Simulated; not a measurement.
# O2, a composed functional: a self-consistent calculation at fixed positions

Program: an electronic-structure code (development build), plane waves with its own PAW datasets. The cell matches entry 9017506 of the Crystallography Open Database, at 0.994 times its volume per atom.

## Input

Lengths are in Å, energies in eV and positions fractional. Keys for the starting density, mixing and convergence are left out.

```yaml
crystal:
  lattice:
    - [1.41025556, 0.81421549, 3.38009215]
    - [-1.41025556, 0.81421549, 3.38009215]
    - [0.0, -1.628421, 3.38009215]
  atoms:
    - { symbol: O, position: [0.05788, 0.05788, 0.05788] }
    - { symbol: O, position: [0.94212, 0.94212, 0.94212] }
kpoints:
  mp_grid: { grid: [7, 7, 7], shift: [0.5, 0.5, 0.5] }
magnetization:
  spin_polarized: false
scf:
  occupations: { method: methfessel_paxton, width: 0.0599 }
  lower_state_search: "off"
hamiltonian:
  pseudopotentials: { kind: paw }
  xc:
    exchange: { pbe: { weight: 1.0, kappa: 0.507, mu: 0.1657 } }
    correlation: lyp
basis:
  ecutwfc: 420
```

## Result

- Free energy: -1119.9448 eV per cell, -559.9724 eV per atom (its zero depends on the PAW datasets)
- Energy extrapolated to zero smearing: -1119.9446 eV per cell
- Valence electrons: 12
- k-points at the start of the run: 44
- Spin: not polarised

Electrons near each atom are the smooth valence density's integral over a sphere (radii in Å: O 0.95). The spheres may overlap, only waves up to 11 Å⁻¹ are summed, and the values aren't ionic charges.

| Atom | Electrons |
|---|---|
| O 1 | 5.99 |
| O 2 | 5.99 |

Long-wave Fourier components of the smooth valence density, as its integral over the cell times exp(-iG·r), in electrons:

| h k l | d, Å | Re | Im |
|---|---|---|---|
| 1 1 1 | 3.380 | 3.97 | 0.00 |
| 0 0 1 | 2.375 | 6.48 | 0.00 |
| 0 1 0 | 2.375 | 6.48 | 0.00 |
| 1 0 0 | 2.375 | 6.48 | 0.00 |
| 0 1 1 | 2.201 | 4.77 | 0.00 |
| 1 1 0 | 2.201 | 4.77 | 0.00 |
| 1 0 1 | 2.201 | 4.77 | 0.00 |
| 1 2 1 | 1.759 | 0.45 | 0.00 |
| 1 1 2 | 1.759 | 0.45 | 0.00 |
| 2 1 1 | 1.759 | 0.45 | 0.00 |
| 2 2 2 | 1.690 | -2.88 | 0.00 |
| 1 2 2 | 1.560 | -1.07 | 0.00 |
| 2 2 1 | 1.560 | -1.07 | 0.00 |
| 2 1 2 | 1.560 | -1.07 | 0.00 |

This state isn't known to be the ground state.
